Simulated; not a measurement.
# Ga2Hf4, a composed functional: a self-consistent calculation at fixed positions

Program: an electronic-structure code (development build), plane waves with its own PAW datasets. The cell is strained, with displaced atoms. It was generated, and needn't be a real material.

## Input

Lengths are in Å, energies in eV and positions fractional. Keys for the starting density, mixing and convergence are left out.

```yaml
crystal:
  lattice:
    - [0.099864, -0.159412, 5.308772]
    - [3.407948, -3.544824, 2.818209]
    - [3.195093, 3.431833, -2.692012]
  atoms:
    - { symbol: Ga, position: [0.266756, 0.96797, 0.021264] }
    - { symbol: Ga, position: [0.717886, 0.01003, 0.986927] }
    - { symbol: Hf, position: [0.637113, 0.542102, 0.79886] }
    - { symbol: Hf, position: [0.130471, 0.229868, 0.518447] }
    - { symbol: Hf, position: [0.36894, 0.491418, 0.203749] }
    - { symbol: Hf, position: [0.85278, 0.819233, 0.513097] }
kpoints:
  mp_grid: { grid: [5, 4, 4], shift: [0.0, 0.0, 0.0] }
magnetization:
  spin_polarized: false
scf:
  occupations: { method: fermi_dirac }
  lower_state_search: "off"
hamiltonian:
  pseudopotentials: { kind: paw }
  xc: { exchange: r2scan, correlation: pbe }
basis:
  ecutwfc: 500
```

## Result

- Free energy: -70504.7928 eV per cell, -11750.7988 eV per atom (its zero depends on the PAW datasets)
- Energy extrapolated to zero smearing: -70504.7100 eV per cell
- Valence electrons: 130
- k-points at the start of the run: 42
- Spin: not polarised

Electrons near each atom are the smooth valence density's integral over a sphere (radii in Å: Ga 1.40, Hf 1.40). The spheres may overlap, only waves up to 11 Å⁻¹ are summed, and the values aren't ionic charges.

| Atom | Electrons |
|---|---|
| Ga 1 | 12.46 |
| Ga 2 | 12.49 |
| Hf 3 | 23.96 |
| Hf 4 | 23.89 |
| Hf 5 | 23.92 |
| Hf 6 | 23.92 |

Long-wave Fourier components of the smooth valence density, as its integral over the cell times exp(-iG·r), in electrons:

| h k l | d, Å | Re | Im |
|---|---|---|---|
| 0 1 0 | 4.814 | -8.97 | 4.24 |
| 0 0 1 | 4.663 | -8.44 | 3.63 |
| 1 1 -1 | 4.305 | -2.30 | 3.36 |
| 1 1 0 | 4.207 | -1.28 | -0.47 |
| 1 0 0 | 4.067 | -4.19 | 1.78 |
| 1 0 -1 | 4.060 | -6.36 | -4.39 |
| 0 1 -1 | 3.403 | 2.76 | 2.93 |
| 0 1 1 | 3.299 | -6.31 | 5.10 |
| 1 2 -1 | 2.737 | 58.5 | -9.47 |
| 1 2 0 | 2.684 | -40.0 | 10.9 |
| 2 1 -1 | 2.650 | 46.0 | -5.97 |
| 1 1 -2 | 2.641 | -42.2 | 2.08 |
| 1 -1 0 | 2.576 | 46.9 | 7.96 |
| 1 1 1 | 2.573 | 44.7 | -7.63 |

This state isn't known to be the ground state.
